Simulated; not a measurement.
# Mo2P2O10, r2SCAN: a self-consistent calculation at fixed positions

Program: an electronic-structure code (development build), plane waves with its own PAW datasets. The cell is a slab in vacuum. It was generated, and needn't be a real material.

## Input

Lengths are in Å, energies in eV and positions fractional. Keys for the starting density, mixing and convergence are left out.

```yaml
crystal:
  lattice:
    - [5.201295, 0.0, 0.0]
    - [-2.483126, 6.94771, 0.0]
    - [0.0, 0.0, 20.53245663]
  atoms:
    - { symbol: Mo, position: [0.826694, 0.648319, 0.49747842] }
    - { symbol: Mo, position: [0.333586, 0.13537, 0.49277003] }
    - { symbol: P, position: [0.873748, 0.277159, 0.41398958] }
    - { symbol: P, position: [0.766911, 0.976968, 0.58602129] }
    - { symbol: O, position: [0.142536, 0.850291, 0.47585662] }
    - { symbol: O, position: [0.514809, 0.392005, 0.51362956] }
    - { symbol: O, position: [0.94229, 0.475723, 0.4283517] }
    - { symbol: O, position: [0.030554, 0.13587, 0.55651594] }
    - { symbol: O, position: [0.105101, 0.195685, 0.41397872] }
    - { symbol: O, position: [0.585356, 0.713431, 0.43166236] }
    - { symbol: O, position: [0.951347, 0.542948, 0.57774283] }
    - { symbol: O, position: [0.500524, 0.002069, 0.55848755] }
    - { symbol: O, position: [0.589215, 0.106133, 0.44161027] }
    - { symbol: O, position: [0.676741, 0.772273, 0.55829698] }
kpoints:
  mp_grid: { grid: [4, 3, 1], shift: [0.5, 0.5, 0.0] }
magnetization:
  spin_polarized: false
scf:
  occupations: { method: fermi_dirac }
  lower_state_search: "off"
hamiltonian:
  pseudopotentials: { kind: paw }
  xc: r2scan
efield:
  axis: 3
  dipole_correction: true
basis:
  ecutwfc: 500
```

## Result

- Free energy: -17131.6031 eV per cell, -1223.6859 eV per atom (its zero depends on the PAW datasets)
- Energy extrapolated to zero smearing: -17131.4888 eV per cell
- Valence electrons: 98
- k-points at the start of the run: 6
- Spin: not polarised

Electrons near each atom are the smooth valence density's integral over a sphere (radii in Å: Mo 1.40, P 1.39, O 0.95). The spheres may overlap, only waves up to 11 Å⁻¹ are summed, and the values aren't ionic charges.

| Atom | Electrons |
|---|---|
| Mo 1 | 13.18 |
| Mo 2 | 13.40 |
| P 3 | 8.30 |
| P 4 | 7.81 |
| O 5 | 5.71 |
| O 6 | 5.68 |
| O 7 | 6.00 |
| O 8 | 5.82 |
| O 9 | 5.89 |
| O 10 | 5.44 |
| O 11 | 5.41 |
| O 12 | 5.88 |
| O 13 | 5.88 |
| O 14 | 5.98 |

Long-wave Fourier components of the smooth valence density, as its integral over the cell times exp(-iG·r), in electrons:

| h k l | d, Å | Re | Im |
|---|---|---|---|
| 0 0 1 | 20.532 | -91.1 | -2.33 |
| 0 0 2 | 10.266 | 72.5 | 3.88 |
| 0 1 0 | 6.948 | 6.88 | -2.71 |
| 0 0 3 | 6.844 | -47.5 | -4.18 |
| 0 1 1 | 6.581 | -11.0 | 4.44 |
| 0 1 -1 | 6.581 | -1.83 | -0.50 |
| 0 1 2 | 5.754 | 12.6 | -4.24 |
| 0 1 -2 | 5.754 | -2.23 | 4.05 |
| 0 0 4 | 5.133 | 22.5 | 3.22 |
| 1 0 0 | 4.898 | 2.78 | 11.3 |
| 0 1 3 | 4.876 | -11.1 | 2.58 |
| 0 1 -3 | 4.876 | 3.99 | -6.61 |
| 1 -1 0 | 4.844 | 5.10 | -15.1 |
| 1 0 1 | 4.764 | -3.80 | -10.9 |

This state isn't known to be the ground state.
